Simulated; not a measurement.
# Co4F10O2, PBE +U: a self-consistent calculation at fixed positions

Program: an electronic-structure code (development build), plane waves with its own PAW datasets. The cell is a known structure type with other elements put in, at an estimated volume. It was generated, and needn't be a real material.

## Input

Lengths are in Å, energies in eV and positions fractional. Keys for the starting density, mixing and convergence are left out.

```yaml
crystal:
  lattice:
    - [4.11076536, 2.98120287, 0.0]
    - [4.11076536, -2.98120287, 0.0]
    - [-0.76879428, -2.98120287, -6.6971013]
  atoms:
    - { symbol: Co, position: [0.70278, 0.02825, 0.67453] }
    - { symbol: Co, position: [0.29722, 0.97175, 0.32547] }
    - { symbol: Co, position: [0.0, 0.5, 0.5] }
    - { symbol: Co, position: [0.5, 0.5, 0.0] }
    - { symbol: F, position: [0.7781, 0.2775, 0.5006] }
    - { symbol: F, position: [0.2219, 0.7225, 0.4994] }
    - { symbol: F, position: [0.1555, 0.3966, 0.7589] }
    - { symbol: F, position: [0.8445, 0.6034, 0.2411] }
    - { symbol: F, position: [0.0919, 0.8771, 0.7982] }
    - { symbol: F, position: [0.3247, 0.7063, 0.2018] }
    - { symbol: F, position: [0.9081, 0.1229, 0.2018] }
    - { symbol: F, position: [0.6753, 0.2937, 0.7982] }
    - { symbol: F, position: [0.6503, 0.8007, 0.8496] }
    - { symbol: F, position: [0.3497, 0.1993, 0.1504] }
    - { symbol: O, position: [0.6944, 0.8056, 0.5] }
    - { symbol: O, position: [0.3056, 0.1944, 0.5] }
kpoints:
  mp_grid: { grid: [4, 4, 3], shift: [0.5, 0.5, 0.0] }
magnetization:
  spin_polarized: true
scf:
  occupations: { method: fermi_dirac }
hamiltonian:
  pseudopotentials: { kind: paw }
  xc: pbe
  hubbard:
    projectors: all-electron-ortho-atomic
    sites: [{ species: Co, l: d, u: 4.89, j: 0.79 }]
basis:
  ecutwfc: 420
```

## Result

- Free energy: -29704.5298 eV per cell, -1856.5331 eV per atom (its zero depends on the PAW datasets)
- Energy extrapolated to zero smearing: -29704.5279 eV per cell
- Valence electrons: 150
- k-points at the start of the run: 24 (the crystal's symmetry wasn't imposed)
- Spin: collinear
- Total spin moment of the cell: about -4.0 μB

Electrons near each atom are the smooth valence density's integral over a sphere (radii in Å: Co 1.39, F 0.96, O 0.95). The spheres may overlap, only waves up to 11 Å⁻¹ are summed, and the values aren't ionic charges. The spin moments are the program's own, from other spheres that don't overlap.

| Atom | Electrons | Spin moment, μB |
|---|---|---|
| Co 1 | 18.93 | -0.84 |
| Co 2 | 18.93 | -0.86 |
| Co 3 | 18.84 | 0.75 |
| Co 4 | 15.69 | -2.71 |
| F 5 | 6.74 | -0.02 |
| F 6 | 6.74 | -0.02 |
| F 7 | 6.72 | 0.03 |
| F 8 | 6.72 | 0.03 |
| F 9 | 6.74 | -0.02 |
| F 10 | 6.74 | -0.01 |
| F 11 | 6.74 | -0.01 |
| F 12 | 6.74 | -0.02 |
| F 13 | 6.72 | -0.01 |
| F 14 | 6.72 | -0.02 |
| O 15 | 5.71 | 0.00 |
| O 16 | 5.71 | 0.00 |

Long-wave Fourier components of the smooth valence density, as its integral over the cell times exp(-iG·r), in electrons:

| h k l | d, Å | Re | Im |
|---|---|---|---|
| 0 0 1 | 6.697 | -22.3 | 0.01 |
| 0 1 0 | 4.632 | 0.58 | 0.00 |
| 1 0 -1 | 4.632 | 0.58 | 0.00 |
| 0 1 1 | 4.438 | -5.11 | 0.01 |
| 1 0 0 | 4.438 | -5.11 | 0.01 |
| 1 1 0 | 4.084 | -1.21 | 0.01 |
| 1 1 -1 | 3.678 | 55.3 | 0.00 |
| 0 1 -1 | 3.390 | -14.8 | 0.01 |
| 1 0 -2 | 3.390 | -14.8 | 0.01 |
| 0 0 2 | 3.349 | -2.32 | 0.00 |
| 1 1 1 | 3.322 | -2.23 | -0.03 |
| 0 1 2 | 3.170 | -45.8 | -0.02 |
| 1 0 1 | 3.170 | -45.8 | -0.02 |
| 1 -1 -1 | 2.981 | 55.7 | 0.00 |

This state isn't known to be the ground state.
